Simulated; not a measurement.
# Cu5Er, PBE: a self-consistent calculation at fixed positions

Program: an electronic-structure code (development build), plane waves with its own PAW datasets. The cell matches entry 1524136 of the Crystallography Open Database, at 0.984 times its volume per atom.

## Input

Lengths are in Å, energies in eV and positions fractional. Keys for the starting density, mixing and convergence are left out.

```yaml
crystal:
  lattice:
    - [0.0, 3.48246047, 3.48246047]
    - [3.48246047, 0.0, 3.48246047]
    - [3.48246047, 3.48246047, 0.0]
  atoms:
    - { symbol: Cu, position: [0.625, 0.625, 0.625], spin: 1.0 }
    - { symbol: Cu, position: [0.125, 0.625, 0.625], spin: 1.0 }
    - { symbol: Cu, position: [0.625, 0.625, 0.125], spin: 1.0 }
    - { symbol: Cu, position: [0.625, 0.125, 0.625], spin: 1.0 }
    - { symbol: Cu, position: [0.25, 0.25, 0.25], spin: 1.0 }
    - { symbol: Er, position: [0.0, 0.0, 0.0], spin: 3.0 }
kpoints:
  mp_grid: { grid: [5, 5, 5], shift: [0.0, 0.0, 0.0] }
magnetization:
  spin_polarized: true
scf:
  occupations: { method: fermi_dirac }
hamiltonian:
  pseudopotentials: { kind: paw }
  xc: pbe
basis:
  ecutwfc: 420
```

## Result

- Free energy: -45213.9342 eV per cell, -7535.6557 eV per atom (its zero depends on the PAW datasets)
- Energy extrapolated to zero smearing: -45213.8139 eV per cell
- Valence electrons: 117
- k-points at the start of the run: 63 (the crystal's symmetry wasn't imposed)
- Spin: collinear
- Total spin moment of the cell: about 2.6 μB

Electrons near each atom are the smooth valence density's integral over a sphere (radii in Å: Cu 1.40, Er 1.40). The spheres may overlap, only waves up to 11 Å⁻¹ are summed, and the values aren't ionic charges. The spin moments are the program's own, from other spheres that don't overlap.

| Atom | Electrons | Spin moment, μB |
|---|---|---|
| Cu 1 | 18.86 | -0.01 |
| Cu 2 | 18.86 | 0.00 |
| Cu 3 | 18.87 | 0.00 |
| Cu 4 | 18.87 | 0.00 |
| Cu 5 | 18.24 | -0.01 |
| Er 6 | 19.87 | 2.62 |

Long-wave Fourier components of the smooth valence density, as its integral over the cell times exp(-iG·r), in electrons:

| h k l | d, Å | Re | Im |
|---|---|---|---|
| 0 1 0 | 4.021 | -5.97 | 6.71 |
| 1 0 0 | 4.021 | -5.97 | 6.71 |
| 1 1 1 | 4.021 | -5.97 | -6.72 |
| 0 0 1 | 4.021 | -5.97 | 6.71 |
| 0 1 1 | 3.482 | 0.30 | 0.00 |
| 1 0 1 | 3.482 | 0.30 | 0.00 |
| 1 1 0 | 3.482 | 0.30 | 0.00 |
| 1 -1 0 | 2.462 | 25.6 | 0.00 |
| 0 1 -1 | 2.462 | 25.6 | 0.00 |
| 1 0 -1 | 2.462 | 25.6 | 0.00 |
| 1 1 2 | 2.462 | 25.6 | 0.00 |
| 1 2 1 | 2.462 | 25.6 | 0.00 |
| 2 1 1 | 2.462 | 25.6 | 0.00 |
| 1 -1 1 | 2.100 | 27.4 | -28.4 |

This state isn't known to be the ground state. An open f shell has many self-consistent states, and a run often ends in a higher one.
